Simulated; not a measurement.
# Ni2Se2, r2SCAN: a self-consistent calculation at fixed positions

Program: an electronic-structure code (development build), plane waves with its own PAW datasets. The cell is a known structure type with other elements put in, at an estimated volume. It was generated, and needn't be a real material.

## Input

Lengths are in Å, energies in eV and positions fractional. Keys for the starting density, mixing and convergence are left out.

```yaml
crystal:
  lattice:
    - [1.950084, 3.377644, 0.0]
    - [-1.950084, 3.377644, 0.0]
    - [0.0, 0.0, 6.399021]
  atoms:
    - { symbol: Ni, position: [0.33333, 0.33334, 0.0] }
    - { symbol: Ni, position: [0.66666, 0.66667, 0.5] }
    - { symbol: Se, position: [0.33333, 0.33334, 0.385] }
    - { symbol: Se, position: [0.66666, 0.66667, 0.885] }
kpoints:
  mp_grid: { grid: [5, 5, 3], shift: [0.0, 0.0, 0.0] }
magnetization:
  spin_polarized: false
scf:
  occupations: { method: fermi_dirac, width: 0.1178 }
  lower_state_search: "off"
hamiltonian:
  pseudopotentials: { kind: paw }
  xc: r2scan
basis:
  ecutwfc: 500
```

## Result

- Free energy: -22647.4426 eV per cell, -5661.8606 eV per atom (its zero depends on the PAW datasets)
- Energy extrapolated to zero smearing: -22647.3362 eV per cell
- Valence electrons: 68
- k-points at the start of the run: 10
- Spin: not polarised

Electrons near each atom are the smooth valence density's integral over a sphere (radii in Å: Ni 1.38, Se 1.40). The spheres may overlap, only waves up to 11 Å⁻¹ are summed, and the values aren't ionic charges.

| Atom | Electrons |
|---|---|
| Ni 1 | 17.56 |
| Ni 2 | 17.56 |
| Se 3 | 15.12 |
| Se 4 | 15.12 |

Long-wave Fourier components of the smooth valence density, as the integral over the cell of the density times exp(-iG·r), in electrons:

| h k l | d, Å | Re | Im |
|---|---|---|---|
| 0 1 0 | 3.378 | -25.9 | 0.00 |
| 1 1 0 | 3.378 | -25.9 | 0.00 |
| 1 0 0 | 3.378 | -25.9 | 0.00 |
| 0 0 2 | 3.200 | 30.8 | 22.4 |
| 1 1 1 | 2.987 | 12.4 | 9.41 |
| 1 1 -1 | 2.987 | -12.4 | 9.41 |
| 0 1 1 | 2.987 | -12.4 | -9.41 |
| 0 1 -1 | 2.987 | 12.4 | -9.41 |
| 1 0 1 | 2.987 | -12.4 | -9.41 |
| 1 0 -1 | 2.987 | 12.4 | -9.41 |
| 1 1 2 | 2.323 | -12.9 | -8.87 |
| 1 1 -2 | 2.323 | -12.9 | 8.87 |
| 0 1 2 | 2.323 | -12.9 | -8.87 |
| 0 1 -2 | 2.323 | -12.9 | 8.87 |

This state isn't known to be the ground state. Spin polarisation was switched off, and a magnetic state may lie much lower.
